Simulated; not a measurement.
# Yb4Ge8Li4, PBE: a self-consistent calculation at fixed positions

Program: an electronic-structure code (development build), plane waves with its own PAW datasets. The cell is a known structure type with other elements put in, then strained and with its atoms displaced. It was generated, and needn't be a real material.

## Input

Lengths are in Å, energies in eV and positions fractional. Keys for the starting density, mixing and convergence are left out.

```yaml
crystal:
  lattice:
    - [7.400977, 0.280694, -0.043732]
    - [0.142649, 3.912503, -0.140696]
    - [-0.060188, -0.381024, 10.510019]
  atoms:
    - { symbol: Yb, position: [0.13839, 0.260731, 0.367437] }
    - { symbol: Yb, position: [0.370044, 0.754979, 0.863044] }
    - { symbol: Yb, position: [0.639167, 0.240116, 0.133059] }
    - { symbol: Yb, position: [0.865352, 0.756229, 0.632107] }
    - { symbol: Ge, position: [0.147082, 0.251924, 0.681571] }
    - { symbol: Ge, position: [0.343591, 0.75752, 0.17851] }
    - { symbol: Ge, position: [0.654638, 0.262435, 0.811571] }
    - { symbol: Ge, position: [0.8379, 0.748559, 0.319417] }
    - { symbol: Ge, position: [0.220604, 0.230371, 0.067023] }
    - { symbol: Ge, position: [0.27876, 0.748261, 0.566454] }
    - { symbol: Ge, position: [0.713936, 0.261881, 0.4282] }
    - { symbol: Ge, position: [0.779857, 0.731869, 0.928783] }
    - { symbol: Li, position: [0.493139, 0.258103, 0.608802] }
    - { symbol: Li, position: [0.013687, 0.7374, 0.106168] }
    - { symbol: Li, position: [0.991575, 0.248426, 0.889375] }
    - { symbol: Li, position: [0.503192, 0.755928, 0.3856] }
kpoints:
  mp_grid: { grid: [3, 5, 2], shift: [0.5, 0.5, 0.0] }
magnetization:
  spin_polarized: false
scf:
  occupations: { method: fermi_dirac }
  lower_state_search: "off"
hamiltonian:
  pseudopotentials: { kind: paw }
  xc: pbe
basis:
  ecutwfc: 420
```

## Result

- Free energy: -90366.5207 eV per cell, -5647.9075 eV per atom (its zero depends on the PAW datasets)
- Energy extrapolated to zero smearing: -90366.2818 eV per cell
- Valence electrons: 220
- k-points at the start of the run: 16
- Spin: not polarised

Electrons near each atom are the smooth valence density's integral over a sphere (radii in Å: Yb 1.40, Ge 1.40, Li 1.40). The spheres may overlap, only waves up to 11 Å⁻¹ are summed, and the values aren't ionic charges.

| Atom | Electrons |
|---|---|
| Yb 1 | 22.06 |
| Yb 2 | 22.06 |
| Yb 3 | 22.05 |
| Yb 4 | 22.08 |
| Ge 5 | 13.10 |
| Ge 6 | 13.16 |
| Ge 7 | 13.16 |
| Ge 8 | 13.13 |
| Ge 9 | 13.14 |
| Ge 10 | 13.13 |
| Ge 11 | 13.14 |
| Ge 12 | 13.11 |
| Li 13 | 3.09 |
| Li 14 | 3.08 |
| Li 15 | 3.11 |
| Li 16 | 3.12 |

Long-wave Fourier components of the smooth valence density, as its integral over the cell times exp(-iG·r), in electrons:

| h k l | d, Å | Re | Im |
|---|---|---|---|
| 0 0 1 | 10.489 | -0.88 | 0.61 |
| 1 0 0 | 7.386 | -0.75 | 0.84 |
| 1 0 -1 | 6.061 | -32.3 | -0.29 |
| 1 0 1 | 6.017 | -32.8 | 0.65 |
| 0 0 2 | 5.245 | -7.78 | -0.06 |
| 1 0 -2 | 4.292 | 6.10 | 0.12 |
| 1 0 2 | 4.261 | -3.91 | -3.22 |
| 0 1 0 | 3.897 | -0.48 | 0.13 |
| 0 1 -1 | 3.741 | 30.1 | 1.00 |
| 2 0 0 | 3.693 | -56.7 | -1.35 |
| 0 1 1 | 3.570 | -24.8 | -1.01 |
| 1 1 0 | 3.556 | -1.31 | -3.01 |
| 0 0 3 | 3.496 | -0.43 | -3.02 |
| 2 0 -1 | 3.492 | 24.9 | -2.76 |

This state isn't known to be the ground state.
